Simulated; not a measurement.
# Tb10Ni6, PBE: a self-consistent calculation at fixed positions

Program: an electronic-structure code (development build), plane waves with its own PAW datasets. The cell is a known structure type with other elements put in, then strained and with its atoms displaced. It was generated, and needn't be a real material.

## Input

Lengths are in Å, energies in eV and positions fractional. Keys for the starting density, mixing and convergence are left out.

```yaml
crystal:
  lattice:
    - [8.170545, -0.005212, 0.027059]
    - [-4.089787, 7.087615, 0.1294]
    - [0.01988, 0.121253, 6.03849]
  atoms:
    - { symbol: Tb, position: [0.337388, 0.664343, 0.991351] }
    - { symbol: Tb, position: [0.678254, 0.348192, 0.500057] }
    - { symbol: Tb, position: [0.66228, 0.339607, 0.003024] }
    - { symbol: Tb, position: [0.323497, 0.658972, 0.496635] }
    - { symbol: Tb, position: [0.235149, 0.003522, 0.254592] }
    - { symbol: Tb, position: [0.240575, 0.236096, 0.746552] }
    - { symbol: Tb, position: [0.005052, 0.247878, 0.247886] }
    - { symbol: Tb, position: [0.760989, 0.999525, 0.745708] }
    - { symbol: Tb, position: [0.761657, 0.759009, 0.2434] }
    - { symbol: Tb, position: [0.993515, 0.75724, 0.744871] }
    - { symbol: Ni, position: [0.603326, 0.000466, 0.248605] }
    - { symbol: Ni, position: [0.599621, 0.599629, 0.748614] }
    - { symbol: Ni, position: [0.999457, 0.608437, 0.240276] }
    - { symbol: Ni, position: [0.401133, 0.998878, 0.745663] }
    - { symbol: Ni, position: [0.395884, 0.396755, 0.27077] }
    - { symbol: Ni, position: [0.001444, 0.395461, 0.765971] }
kpoints:
  mp_grid: { grid: [3, 3, 3], shift: [0.5, 0.5, 0.5] }
magnetization:
  spin_polarized: false
scf:
  occupations: { method: fermi_dirac }
  lower_state_search: "off"
hamiltonian:
  pseudopotentials: { kind: paw }
  xc: pbe
basis:
  ecutwfc: 420
```

## Result

- Free energy: -134429.6523 eV per cell, -8401.8533 eV per atom (its zero depends on the PAW datasets)
- Energy extrapolated to zero smearing: -134425.7335 eV per cell
- Valence electrons: 298
- k-points at the start of the run: 14
- Spin: not polarised

Electrons near each atom are the smooth valence density's integral over a sphere (radii in Å: Tb 1.40, Ni 1.38). The spheres may overlap, only waves up to 11 Å⁻¹ are summed, and the values aren't ionic charges.

| Atom | Electrons |
|---|---|
| Tb 1 | 17.02 |
| Tb 2 | 17.03 |
| Tb 3 | 17.02 |
| Tb 4 | 17.02 |
| Tb 5 | 16.92 |
| Tb 6 | 16.94 |
| Tb 7 | 16.93 |
| Tb 8 | 16.92 |
| Tb 9 | 16.95 |
| Tb 10 | 16.94 |
| Ni 11 | 17.48 |
| Ni 12 | 17.57 |
| Ni 13 | 17.57 |
| Ni 14 | 17.50 |
| Ni 15 | 17.56 |
| Ni 16 | 17.54 |

Long-wave Fourier components of the smooth valence density, as its integral over the cell times exp(-iG·r), in electrons:

| h k l | d, Å | Re | Im |
|---|---|---|---|
| 1 -1 0 | 7.082 | -13.0 | -0.86 |
| 0 1 0 | 7.081 | -19.5 | 0.43 |
| 1 0 0 | 7.072 | -14.5 | 0.14 |
| 0 0 1 | 6.035 | -0.86 | 0.33 |
| 0 1 1 | 4.687 | -0.75 | 1.21 |
| 1 0 1 | 4.650 | 1.53 | 0.98 |
| 1 -1 -1 | 4.626 | -1.01 | 1.90 |
| 1 -1 1 | 4.561 | -3.91 | 1.02 |
| 1 0 -1 | 4.533 | 2.02 | 3.77 |
| 0 1 -1 | 4.504 | 0.17 | 0.57 |
| 1 -2 0 | 4.090 | -9.36 | 1.65 |
| 2 -1 0 | 4.085 | -6.03 | -1.04 |
| 1 1 0 | 4.085 | -9.98 | -0.45 |
| 2 -2 0 | 3.541 | -9.34 | -4.22 |

This state isn't known to be the ground state.
